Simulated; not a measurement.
# Na2B6P6, PBE: a self-consistent calculation at fixed positions

Program: an electronic-structure code (development build), plane waves with its own PAW datasets. The cell is a slab in vacuum. It was generated, and needn't be a real material.

## Input

Lengths are in Å, energies in eV and positions fractional. Keys for the starting density, mixing and convergence are left out.

```yaml
crystal:
  lattice:
    - [9.181263, 0.0, 0.0]
    - [0.188763, -8.548634, 0.0]
    - [0.0, 0.0, 21.00410077]
  atoms:
    - { symbol: Na, position: [0.997227, 0.411237, 0.44289708] }
    - { symbol: Na, position: [0.495188, 0.763256, 0.55423266] }
    - { symbol: B, position: [0.41634, 0.320158, 0.54458036] }
    - { symbol: B, position: [0.906712, 0.842074, 0.45892158] }
    - { symbol: B, position: [0.229724, 0.8323, 0.54232554] }
    - { symbol: B, position: [0.725449, 0.325906, 0.44492939] }
    - { symbol: B, position: [0.136818, 0.070474, 0.49229953] }
    - { symbol: B, position: [0.649105, 0.069824, 0.49650618] }
    - { symbol: P, position: [0.284364, 0.255394, 0.46620409] }
    - { symbol: P, position: [0.789479, 0.876071, 0.52932482] }
    - { symbol: P, position: [0.003097, 0.213866, 0.56060418] }
    - { symbol: P, position: [0.50346, 0.940381, 0.43939582] }
    - { symbol: P, position: [0.060512, 0.70152, 0.47640421] }
    - { symbol: P, position: [0.583378, 0.476177, 0.52408545] }
kpoints:
  mp_grid: { grid: [2, 2, 1], shift: [0.5, 0.5, 0.0] }
magnetization:
  spin_polarized: false
scf:
  occupations: { method: fermi_dirac }
hamiltonian:
  pseudopotentials: { kind: paw }
  xc: pbe
basis:
  ecutwfc: 420
```

## Result

- Free energy: -8419.4789 eV per cell, -601.3913 eV per atom (its zero depends on the PAW datasets)
- Energy extrapolated to zero smearing: -8419.2822 eV per cell
- Valence electrons: 66
- k-points at the start of the run: 2
- Spin: not polarised

Electrons near each atom are the smooth valence density's integral over a sphere (radii in Å: Na 1.40, B 1.15, P 1.39). The spheres may overlap, only waves up to 11 Å⁻¹ are summed, and the values aren't ionic charges.

| Atom | Electrons |
|---|---|
| Na 1 | 8.28 |
| Na 2 | 8.33 |
| B 3 | 2.28 |
| B 4 | 2.76 |
| B 5 | 2.04 |
| B 6 | 1.99 |
| B 7 | 2.23 |
| B 8 | 2.27 |
| P 9 | 4.19 |
| P 10 | 4.46 |
| P 11 | 3.92 |
| P 12 | 4.02 |
| P 13 | 4.42 |
| P 14 | 4.18 |

Long-wave Fourier components of the smooth valence density, as its integral over the cell times exp(-iG·r), in electrons:

| h k l | d, Å | Re | Im |
|---|---|---|---|
| 0 0 1 | 21.004 | -62.3 | -0.64 |
| 0 0 2 | 10.502 | 52.1 | 1.09 |
| 1 0 0 | 9.179 | 0.40 | 0.74 |
| 0 1 0 | 8.549 | 1.25 | 0.97 |
| 1 0 1 | 8.411 | -0.10 | -4.86 |
| 1 0 -1 | 8.411 | -0.65 | 3.48 |
| 0 1 1 | 7.918 | -4.31 | 0.47 |
| 0 1 -1 | 7.918 | 1.87 | -2.66 |
| 0 0 3 | 7.001 | -37.7 | -1.26 |
| 1 0 2 | 6.911 | -0.08 | 8.63 |
| 1 0 -2 | 6.911 | 0.69 | -7.55 |
| 0 1 2 | 6.630 | 7.13 | -1.63 |
| 0 1 -2 | 6.630 | -4.70 | 4.36 |
| 1 1 0 | 6.326 | -7.27 | -7.60 |

This state isn't known to be the ground state.
